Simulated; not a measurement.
# Tb2Sb2Cu2, PBE: a self-consistent calculation at fixed positions

Program: an electronic-structure code (development build), plane waves with its own PAW datasets. The cell is a known structure type with other elements put in, then strained and with its atoms displaced. It was generated, and needn't be a real material.

## Input

Lengths are in Å, energies in eV and positions fractional. Keys for the starting density, mixing and convergence are left out.

```yaml
crystal:
  lattice:
    - [4.414318, 0.018462, -0.065956]
    - [-2.191171, 3.876345, 0.026932]
    - [-0.12071, -0.012777, 8.599318]
  atoms:
    - { symbol: Tb, position: [0.9252, 0.951945, 0.006852] }
    - { symbol: Tb, position: [0.981276, 0.972602, 0.524046] }
    - { symbol: Sb, position: [0.322573, 0.688074, 0.713518] }
    - { symbol: Sb, position: [0.75368, 0.358163, 0.224577] }
    - { symbol: Cu, position: [0.366814, 0.73843, 0.227418] }
    - { symbol: Cu, position: [0.729221, 0.375124, 0.755177] }
kpoints:
  mp_grid: { grid: [5, 5, 2], shift: [0.0, 0.0, 0.5] }
magnetization:
  spin_polarized: true
  magnetic_field: -51.91
scf:
  occupations: { method: fermi_dirac }
hamiltonian:
  pseudopotentials: { kind: paw }
  xc: pbe
basis:
  ecutwfc: 420
```

## Result

- Free energy: -46109.4249 eV per cell, -7684.9042 eV per atom (its zero depends on the PAW datasets)
- Energy extrapolated to zero smearing: -46109.1808 eV per cell
- Valence electrons: 106
- k-points at the start of the run: 25
- Spin: collinear
- Total spin moment of the cell: about -11.9 μB

Electrons near each atom are the smooth valence density's integral over a sphere (radii in Å: Tb 1.40, Sb 1.40, Cu 1.40). The spheres may overlap, only waves up to 11 Å⁻¹ are summed, and the values aren't ionic charges. The spin moments are the program's own, from other spheres that don't overlap.

| Atom | Electrons | Spin moment, μB |
|---|---|---|
| Tb 1 | 16.73 | -5.75 |
| Tb 2 | 16.73 | -5.71 |
| Sb 3 | 13.36 | 0.01 |
| Sb 4 | 13.34 | 0.01 |
| Cu 5 | 18.66 | 0.00 |
| Cu 6 | 18.63 | 0.00 |

Long-wave Fourier components of the smooth valence density, as its integral over the cell times exp(-iG·r), in electrons:

| h k l | d, Å | Re | Im |
|---|---|---|---|
| 0 0 1 | 8.597 | 2.43 | 1.87 |
| 0 0 2 | 4.298 | -25.2 | -17.7 |
| 0 1 0 | 3.885 | 3.09 | 12.7 |
| 1 0 0 | 3.851 | 8.33 | 12.9 |
| 1 -1 0 | 3.824 | -9.48 | 1.83 |
| 1 0 -1 | 3.550 | 6.39 | 1.72 |
| 0 1 -1 | 3.544 | -10.3 | 6.10 |
| 0 1 1 | 3.537 | 8.43 | -5.86 |
| 1 -1 -1 | 3.525 | -11.9 | -2.59 |
| 1 0 1 | 3.480 | -9.77 | 12.0 |
| 1 -1 1 | 3.463 | 8.69 | 5.28 |
| 1 0 -2 | 2.907 | 38.7 | 1.15 |
| 1 -1 -2 | 2.891 | 46.6 | -0.69 |
| 0 1 -2 | 2.886 | 33.3 | 2.20 |

This state isn't known to be the ground state. An open f shell has many self-consistent states, and a run often ends in a higher one.
